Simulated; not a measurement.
# Ca4Si4Ge4, PBEsol: a self-consistent calculation at fixed positions

Program: an electronic-structure code (development build), plane waves with its own PAW datasets. The cell is a known structure type with other elements put in, then strained and with its atoms displaced. It was generated, and needn't be a real material.

## Input

Lengths are in Å, energies in eV and positions fractional. Keys for the starting density, mixing and convergence are left out.

```yaml
crystal:
  lattice:
    - [4.22771, -0.007716, 0.028369]
    - [-2.120538, 3.68452, 0.004825]
    - [0.116263, 0.089956, 17.37355]
  atoms:
    - { symbol: Ca, position: [0.971179, 0.017511, 0.246757] }
    - { symbol: Ca, position: [0.031414, 0.027021, 0.746595] }
    - { symbol: Si, position: [0.336683, 0.635598, 0.144351] }
    - { symbol: Si, position: [0.64354, 0.379117, 0.646316] }
    - { symbol: Si, position: [0.33979, 0.676594, 0.356511] }
    - { symbol: Si, position: [0.634891, 0.273913, 0.854339] }
    - { symbol: Ge, position: [0.34539, 0.714483, 0.610806] }
    - { symbol: Ge, position: [0.70111, 0.347157, 0.114689] }
    - { symbol: Ge, position: [0.309326, 0.656208, 0.886615] }
    - { symbol: Ge, position: [0.674657, 0.314453, 0.364775] }
    - { symbol: Ca, position: [0.992264, 0.981094, 0.011284] }
    - { symbol: Ca, position: [0.966703, 0.98892, 0.501584] }
kpoints:
  mp_grid: { grid: [5, 5, 1], shift: [0.0, 0.5, 0.0] }
magnetization:
  spin_polarized: false
scf:
  occupations: { method: fermi_dirac }
  lower_state_search: "off"
hamiltonian:
  pseudopotentials: { kind: paw }
  xc: pbesol
basis:
  ecutwfc: 420
```

## Result

- Free energy: -26678.2902 eV per cell, -2223.1909 eV per atom (its zero depends on the PAW datasets)
- Energy extrapolated to zero smearing: -26678.1750 eV per cell
- Valence electrons: 112
- k-points at the start of the run: 13
- Spin: not polarised

Electrons near each atom are the smooth valence density's integral over a sphere (radii in Å: Ca 1.40, Si 1.40, Ge 1.40). The spheres may overlap, only waves up to 11 Å⁻¹ are summed, and the values aren't ionic charges.

| Atom | Electrons |
|---|---|
| Ca 1 | 8.53 |
| Ca 2 | 8.50 |
| Si 3 | 3.30 |
| Si 4 | 3.30 |
| Si 5 | 3.32 |
| Si 6 | 3.27 |
| Ge 7 | 13.03 |
| Ge 8 | 13.08 |
| Ge 9 | 13.00 |
| Ge 10 | 13.10 |
| Ca 11 | 8.43 |
| Ca 12 | 8.40 |

Long-wave Fourier components of the smooth valence density, as its integral over the cell times exp(-iG·r), in electrons:

| h k l | d, Å | Re | Im |
|---|---|---|---|
| 0 0 1 | 17.372 | 1.08 | -2.14 |
| 0 0 2 | 8.686 | 0.74 | -2.15 |
| 0 0 3 | 5.791 | 2.74 | 2.33 |
| 0 0 4 | 4.343 | -22.9 | -7.60 |
| 0 1 0 | 3.680 | 3.56 | 0.07 |
| 1 -1 0 | 3.672 | -3.89 | 2.13 |
| 1 0 0 | 3.660 | 3.42 | 2.20 |
| 0 1 1 | 3.608 | -25.0 | 0.10 |
| 1 -1 1 | 3.597 | -15.5 | -0.55 |
| 1 0 1 | 3.594 | 26.7 | -1.78 |
| 0 1 -1 | 3.593 | 16.6 | -3.19 |
| 1 -1 -1 | 3.588 | 16.0 | -2.02 |
| 1 0 -1 | 3.569 | -21.5 | 0.99 |
| 0 0 5 | 3.474 | -4.73 | 4.33 |

This state isn't known to be the ground state.
